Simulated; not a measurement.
# TiZnLa2O6, r2SCAN: a self-consistent calculation at fixed positions

Program: an electronic-structure code (development build), plane waves with its own PAW datasets. The cell is a known structure type with other elements put in, then strained and with its atoms displaced. It was generated, and needn't be a real material.

## Input

Lengths are in Å, energies in eV and positions fractional. Keys for the starting density, mixing and convergence are left out.

```yaml
crystal:
  lattice:
    - [-8.1e-05, 4.092295, 4.084756]
    - [4.107178, -0.009329, 4.094003]
    - [4.106522, 4.100886, -0.008673]
  atoms:
    - { symbol: Ti, position: [0.012811, 0.014577, 0.000713] }
    - { symbol: Zn, position: [0.490383, 0.467394, 0.529781] }
    - { symbol: La, position: [0.229373, 0.239918, 0.264661] }
    - { symbol: La, position: [0.73177, 0.734156, 0.77068] }
    - { symbol: O, position: [0.726155, 0.262112, 0.262788] }
    - { symbol: O, position: [0.242426, 0.761288, 0.249659] }
    - { symbol: O, position: [0.232891, 0.75839, 0.750749] }
    - { symbol: O, position: [0.755336, 0.256879, 0.719354] }
    - { symbol: O, position: [0.227755, 0.236919, 0.77714] }
    - { symbol: O, position: [0.735965, 0.762624, 0.241673] }
kpoints:
  mp_grid: { grid: [4, 4, 4], shift: [0.0, 0.5, 0.5] }
magnetization:
  spin_polarized: false
scf:
  occupations: { method: fermi_dirac }
  lower_state_search: "off"
hamiltonian:
  pseudopotentials: { kind: paw }
  xc: r2scan
basis:
  ecutwfc: 500
```

## Result

- Free energy: -21785.0720 eV per cell, -2178.5072 eV per atom (its zero depends on the PAW datasets)
- Energy extrapolated to zero smearing: -21785.0720 eV per cell
- Valence electrons: 82
- k-points at the start of the run: 32
- Spin: not polarised

Electrons near each atom are the smooth valence density's integral over a sphere (radii in Å: Ti 1.40, Zn 1.40, La 1.40, O 0.95). The spheres may overlap, only waves up to 11 Å⁻¹ are summed, and the values aren't ionic charges.

| Atom | Electrons |
|---|---|
| Ti 1 | 11.64 |
| Zn 2 | 11.99 |
| La 3 | 7.94 |
| La 4 | 7.93 |
| O 5 | 5.68 |
| O 6 | 5.67 |
| O 7 | 5.65 |
| O 8 | 5.68 |
| O 9 | 5.77 |
| O 10 | 5.61 |

Long-wave Fourier components of the smooth valence density, as its integral over the cell times exp(-iG·r), in electrons:

| h k l | d, Å | Re | Im |
|---|---|---|---|
| 0 1 0 | 4.742 | 0.08 | -2.82 |
| 0 0 1 | 4.741 | -0.58 | 1.57 |
| 1 0 0 | 4.728 | -0.19 | -1.20 |
| 1 1 1 | 4.728 | -2.14 | -2.30 |
| 0 1 1 | 4.107 | 16.9 | 0.63 |
| 1 0 1 | 4.101 | 16.9 | -1.69 |
| 1 1 0 | 4.094 | 16.9 | -2.47 |
| 0 1 -1 | 2.904 | 13.3 | 4.67 |
| 1 -1 0 | 2.902 | 13.8 | -2.10 |
| 1 1 2 | 2.902 | 13.8 | -3.44 |
| 1 2 1 | 2.900 | 13.1 | 1.55 |
| 1 0 -1 | 2.899 | 13.5 | -0.62 |
| 2 1 1 | 2.891 | 13.3 | 0.30 |
| 0 2 1 | 2.477 | 0.48 | -2.95 |

This state isn't known to be the ground state.
